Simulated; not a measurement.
# Ca2Ti2O6, r2SCAN: a self-consistent calculation at fixed positions

Program: an electronic-structure code (development build), plane waves with its own PAW datasets. The cell matches entry 1567490 of the Crystallography Open Database, at 0.996 times its volume per atom.

## Input

Lengths are in Å, energies in eV and positions fractional. Keys for the starting density, mixing and convergence are left out.

```yaml
crystal:
  lattice:
    - [3.89110372, 3.89110372, 0.0]
    - [3.89110372, -3.89110372, 0.0]
    - [0.0, 0.0, 3.89110372]
  atoms:
    - { symbol: Ca, position: [0.0, 0.0, 0.0] }
    - { symbol: Ca, position: [0.5, 0.5, 0.0] }
    - { symbol: Ti, position: [0.0, 0.5, 0.5] }
    - { symbol: Ti, position: [0.5, 0.0, 0.5] }
    - { symbol: O, position: [0.25, 0.75, 0.5] }
    - { symbol: O, position: [0.75, 0.25, 0.5] }
    - { symbol: O, position: [0.25, 0.25, 0.5] }
    - { symbol: O, position: [0.75, 0.75, 0.5] }
    - { symbol: O, position: [0.0, 0.5, 0.0] }
    - { symbol: O, position: [0.5, 0.0, 0.0] }
kpoints:
  mp_grid: { grid: [3, 3, 5], shift: [0.0, 0.0, 0.0] }
magnetization:
  spin_polarized: true
scf:
  occupations: { method: gaussian, width: 0.2805 }
hamiltonian:
  pseudopotentials: { kind: paw }
  xc: r2scan
basis:
  ecutwfc: 500
```

## Result

- Free energy: -12081.7571 eV per cell, -1208.1757 eV per atom (its zero depends on the PAW datasets)
- Energy extrapolated to zero smearing: -12081.7571 eV per cell
- Valence electrons: 80
- k-points at the start of the run: 9
- Spin: collinear, with every site's spin moment under 0.01 μB

Electrons near each atom are the smooth valence density's integral over a sphere (radii in Å: Ca 1.40, Ti 1.40, O 0.95). The spheres may overlap, only waves up to 11 Å⁻¹ are summed, and the values aren't ionic charges.

| Atom | Electrons |
|---|---|
| Ca 1 | 8.30 |
| Ca 2 | 8.30 |
| Ti 3 | 12.06 |
| Ti 4 | 12.06 |
| O 5 | 5.77 |
| O 6 | 5.77 |
| O 7 | 5.77 |
| O 8 | 5.77 |
| O 9 | 5.77 |
| O 10 | 5.77 |

Long-wave Fourier components of the smooth valence density, as its integral over the cell times exp(-iG·r), in electrons:

| h k l | d, Å | Re | Im |
|---|---|---|---|
| 1 1 0 | 3.891 | -13.9 | 0.00 |
| 0 0 1 | 3.891 | -13.9 | 0.00 |
| 1 -1 0 | 3.891 | -13.9 | 0.00 |
| 1 1 1 | 2.751 | 15.0 | 0.00 |
| 1 1 -1 | 2.751 | 15.0 | 0.00 |
| 2 0 0 | 2.751 | 15.0 | 0.00 |
| 0 2 0 | 2.751 | 15.0 | 0.00 |
| 1 -1 1 | 2.751 | 15.0 | 0.00 |
| 1 -1 -1 | 2.751 | 15.0 | 0.00 |
| 0 2 1 | 2.247 | 18.7 | 0.00 |
| 0 2 -1 | 2.247 | 18.7 | 0.00 |
| 2 0 1 | 2.247 | 18.7 | 0.00 |
| 2 0 -1 | 2.247 | 18.7 | 0.00 |
| 2 2 0 | 1.946 | 33.6 | 0.00 |

This state isn't known to be the ground state.
